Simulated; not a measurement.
# NAuCa3, r2SCAN: a self-consistent calculation at fixed positions

Program: an electronic-structure code (development build), plane waves with its own PAW datasets. The cell matches entry 1510068 of the Crystallography Open Database, at 1.032 times its volume per atom.

## Input

Lengths are in Å, energies in eV and positions fractional. Keys for the starting density, mixing and convergence are left out.

```yaml
crystal:
  lattice:
    - [4.872838, 0.0, 0.0]
    - [0.0, 4.872838, 0.0]
    - [0.0, 0.0, 4.872838]
  atoms:
    - { symbol: "N", position: [0.5, 0.5, 0.5] }
    - { symbol: Au, position: [0.0, 0.0, 0.0] }
    - { symbol: Ca, position: [0.0, 0.5, 0.5] }
    - { symbol: Ca, position: [0.5, 0.0, 0.5] }
    - { symbol: Ca, position: [0.5, 0.5, 0.0] }
kpoints:
  mp_grid: { grid: [4, 4, 4], shift: [0.5, 0.5, 0.5] }
magnetization:
  spin_polarized: false
scf:
  occupations: { method: fermi_dirac }
  lower_state_search: "off"
hamiltonian:
  pseudopotentials: { kind: paw }
  xc: r2scan
basis:
  ecutwfc: 500
```

## Result

- Free energy: -19017.6252 eV per cell, -3803.5250 eV per atom (its zero depends on the PAW datasets)
- Energy extrapolated to zero smearing: -19017.5773 eV per cell
- Valence electrons: 54
- k-points at the start of the run: 4
- Spin: not polarised

Electrons near each atom are the smooth valence density's integral over a sphere (radii in Å: N 1.02, Au 1.40, Ca 1.40). The spheres may overlap, only waves up to 11 Å⁻¹ are summed, and the values aren't ionic charges.

| Atom | Electrons |
|---|---|
| N 1 | 4.79 |
| Au 2 | 17.77 |
| Ca 3 | 8.49 |
| Ca 4 | 8.49 |
| Ca 5 | 8.49 |

Long-wave Fourier components of the smooth valence density, as its integral over the cell times exp(-iG·r), in electrons:

| h k l | d, Å | Re | Im |
|---|---|---|---|
| 0 0 1 | 4.873 | 3.51 | 0.00 |
| 0 1 0 | 4.873 | 3.51 | 0.00 |
| 1 0 0 | 4.873 | 3.51 | 0.00 |
| 0 1 1 | 3.446 | 10.9 | 0.00 |
| 0 1 -1 | 3.446 | 10.9 | 0.00 |
| 1 0 1 | 3.446 | 10.9 | 0.00 |
| 1 0 -1 | 3.446 | 10.9 | 0.00 |
| 1 1 0 | 3.446 | 10.9 | 0.00 |
| 1 -1 0 | 3.446 | 10.9 | 0.00 |
| 1 1 1 | 2.813 | 23.6 | 0.00 |
| 1 1 -1 | 2.813 | 23.6 | 0.00 |
| 1 -1 1 | 2.813 | 23.6 | 0.00 |
| 1 -1 -1 | 2.813 | 23.6 | 0.00 |
| 0 0 2 | 2.436 | 26.1 | 0.00 |

This state isn't known to be the ground state.
